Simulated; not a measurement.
# Ba2P2Br6, PBE0: a self-consistent calculation at fixed positions

Program: an electronic-structure code (development build), plane waves with its own PAW datasets. The cell is a known structure type with other elements put in, at an estimated volume. It was generated, and needn't be a real material.

## Input

Lengths are in Å, energies in eV and positions fractional. Keys for the starting density, mixing and convergence are left out.

```yaml
crystal:
  lattice:
    - [7.125362, 0.0, 0.0]
    - [-3.562681, 6.170749, 0.0]
    - [0.0, 0.0, 5.609425]
  atoms:
    - { symbol: Ba, position: [0.33333, 0.66667, 0.24064] }
    - { symbol: Ba, position: [0.66667, 0.33333, 0.74064] }
    - { symbol: P, position: [0.0, 0.0, 0.99046] }
    - { symbol: P, position: [0.0, 0.0, 0.49046] }
    - { symbol: Br, position: [0.16846, 0.33692, 0.73768] }
    - { symbol: Br, position: [0.66308, 0.83154, 0.74047] }
    - { symbol: Br, position: [0.16846, 0.83154, 0.74047] }
    - { symbol: Br, position: [0.83154, 0.66308, 0.24047] }
    - { symbol: Br, position: [0.33692, 0.16846, 0.24047] }
    - { symbol: Br, position: [0.83154, 0.16846, 0.24047] }
kpoints:
  mp_grid: { grid: [2, 2, 2], shift: [0, 0, 0] }
magnetization:
  spin_polarized: false
scf:
  occupations: { method: fermi_dirac }
hamiltonian:
  pseudopotentials: { kind: paw }
  xc: pbe0
basis:
  ecutwfc: 420
```

## Result

The hybrid ran on the mesh above. Its free energy and density were then corrected to a 3×3×3 mesh, by adding the change that a PBE run showed between the two meshes.

- Free energy: -30131.7045 eV per cell, -3013.1704 eV per atom (its zero depends on the PAW datasets)
- Valence electrons: 72
- k-points at the start of the run: 6
- Spin: not polarised

Electrons near each atom are the smooth valence density's integral over a sphere (radii in Å: Ba 1.40, P 1.39, Br 1.40). The spheres may overlap, only waves up to 11 Å⁻¹ are summed, and the values aren't ionic charges.

| Atom | Electrons |
|---|---|
| Ba 1 | 7.32 |
| Ba 2 | 7.32 |
| P 3 | 4.61 |
| P 4 | 4.62 |
| Br 5 | 6.22 |
| Br 6 | 6.22 |
| Br 7 | 6.22 |
| Br 8 | 6.22 |
| Br 9 | 6.22 |
| Br 10 | 6.22 |

Long-wave Fourier components of the smooth valence density, as its integral over the cell times exp(-iG·r), in electrons:

| h k l | d, Å | Re | Im |
|---|---|---|---|
| 0 1 0 | 6.171 | 5.64 | 0.00 |
| 1 0 0 | 6.171 | 5.60 | 0.00 |
| 1 -1 0 | 6.171 | 5.60 | 0.00 |
| 0 0 1 | 5.609 | -0.10 | -0.01 |
| 0 1 1 | 4.151 | 1.30 | 0.13 |
| 0 1 -1 | 4.151 | -1.21 | 0.13 |
| 1 0 1 | 4.151 | -1.32 | 0.00 |
| 1 0 -1 | 4.151 | 1.24 | 0.00 |
| 1 -1 1 | 4.151 | 1.24 | 0.00 |
| 1 -1 -1 | 4.151 | -1.32 | 0.00 |
| 1 1 0 | 3.563 | 6.32 | 0.00 |
| 1 -2 0 | 3.563 | 6.32 | 0.00 |
| 2 -1 0 | 3.563 | 6.29 | 0.00 |
| 0 2 0 | 3.085 | -8.89 | 0.00 |

This state isn't known to be the ground state.
